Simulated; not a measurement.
# Pd3Cd3Pr3, PBE: a self-consistent calculation at fixed positions

Program: an electronic-structure code (development build), plane waves with its own PAW datasets. The cell is strained, with displaced atoms. It was generated, and needn't be a real material.

## Input

Lengths are in Å, energies in eV and positions fractional. Keys for the starting density, mixing and convergence are left out.

```yaml
crystal:
  lattice:
    - [7.825537, 0.125489, -0.124923]
    - [-3.804092, 6.597957, -0.021008]
    - [-0.06569, -0.050682, 4.165636]
  atoms:
    - { symbol: Pd, position: [0.333815, 0.678897, 0.02123], spin: 1.0 }
    - { symbol: Pd, position: [0.668084, 0.34195, 0.977626], spin: 1.0 }
    - { symbol: Cd, position: [0.264817, 0.000737, 0.008672], spin: 0.0 }
    - { symbol: Cd, position: [0.745251, 0.743519, 0.01098], spin: 0.0 }
    - { symbol: Cd, position: [0.991988, 0.249094, 0.007513], spin: 0.0 }
    - { symbol: Pd, position: [0.981637, 0.988422, 0.479225], spin: 1.0 }
    - { symbol: Pr, position: [0.582767, 0.987569, 0.499182], spin: 2.0 }
    - { symbol: Pr, position: [0.39892, 0.403066, 0.47694], spin: 2.0 }
    - { symbol: Pr, position: [0.004777, 0.580267, 0.500531], spin: 2.0 }
kpoints:
  mp_grid: { grid: [3, 3, 4], shift: [0.5, 0.0, 0.5] }
magnetization:
  spin_polarized: true
scf:
  occupations: { method: fermi_dirac, width: 0.061 }
hamiltonian:
  pseudopotentials: { kind: paw }
  xc: pbe
basis:
  ecutwfc: 420
```

## Result

- Free energy: -66491.0154 eV per cell, -7387.8906 eV per atom (its zero depends on the PAW datasets)
- Energy extrapolated to zero smearing: -66490.8851 eV per cell
- Valence electrons: 153
- k-points at the start of the run: 18
- Spin: collinear
- Total spin moment of the cell: about 7.5 μB

Electrons near each atom are the smooth valence density's integral over a sphere (radii in Å: Pd 1.40, Cd 1.40, Pr 1.40). The spheres may overlap, only waves up to 11 Å⁻¹ are summed, and the values aren't ionic charges. The spin moments are the program's own, from other spheres that don't overlap.

| Atom | Electrons | Spin moment, μB |
|---|---|---|
| Pd 1 | 17.32 | -0.03 |
| Pd 2 | 17.27 | -0.02 |
| Cd 3 | 18.80 | 0.01 |
| Cd 4 | 18.82 | 0.01 |
| Cd 5 | 18.81 | 0.01 |
| Pd 6 | 17.25 | -0.01 |
| Pr 7 | 10.43 | 2.21 |
| Pr 8 | 10.41 | 2.26 |
| Pr 9 | 10.41 | 2.24 |

Long-wave Fourier components of the smooth valence density, as its integral over the cell times exp(-iG·r), in electrons:

| h k l | d, Å | Re | Im |
|---|---|---|---|
| 1 0 0 | 6.838 | 8.81 | 1.64 |
| 0 1 0 | 6.657 | 10.5 | 2.03 |
| 1 -1 0 | 6.651 | 7.81 | 0.97 |
| 0 0 1 | 4.163 | 38.0 | -5.70 |
| 1 1 0 | 3.913 | 14.0 | -17.3 |
| 2 -1 0 | 3.910 | 14.6 | 22.9 |
| 1 -2 0 | 3.808 | 15.4 | -13.5 |
| 1 0 -1 | 3.620 | -5.05 | 1.67 |
| 0 1 -1 | 3.568 | -9.65 | 1.80 |
| 1 -1 -1 | 3.552 | -11.6 | 1.10 |
| 1 -1 1 | 3.506 | -5.32 | -5.81 |
| 1 0 1 | 3.495 | -11.5 | -1.29 |
| 0 1 1 | 3.492 | -3.62 | -2.14 |
| 2 0 0 | 3.419 | -2.86 | 6.61 |

This state isn't known to be the ground state. An open f shell has many self-consistent states, and a run often ends in a higher one.
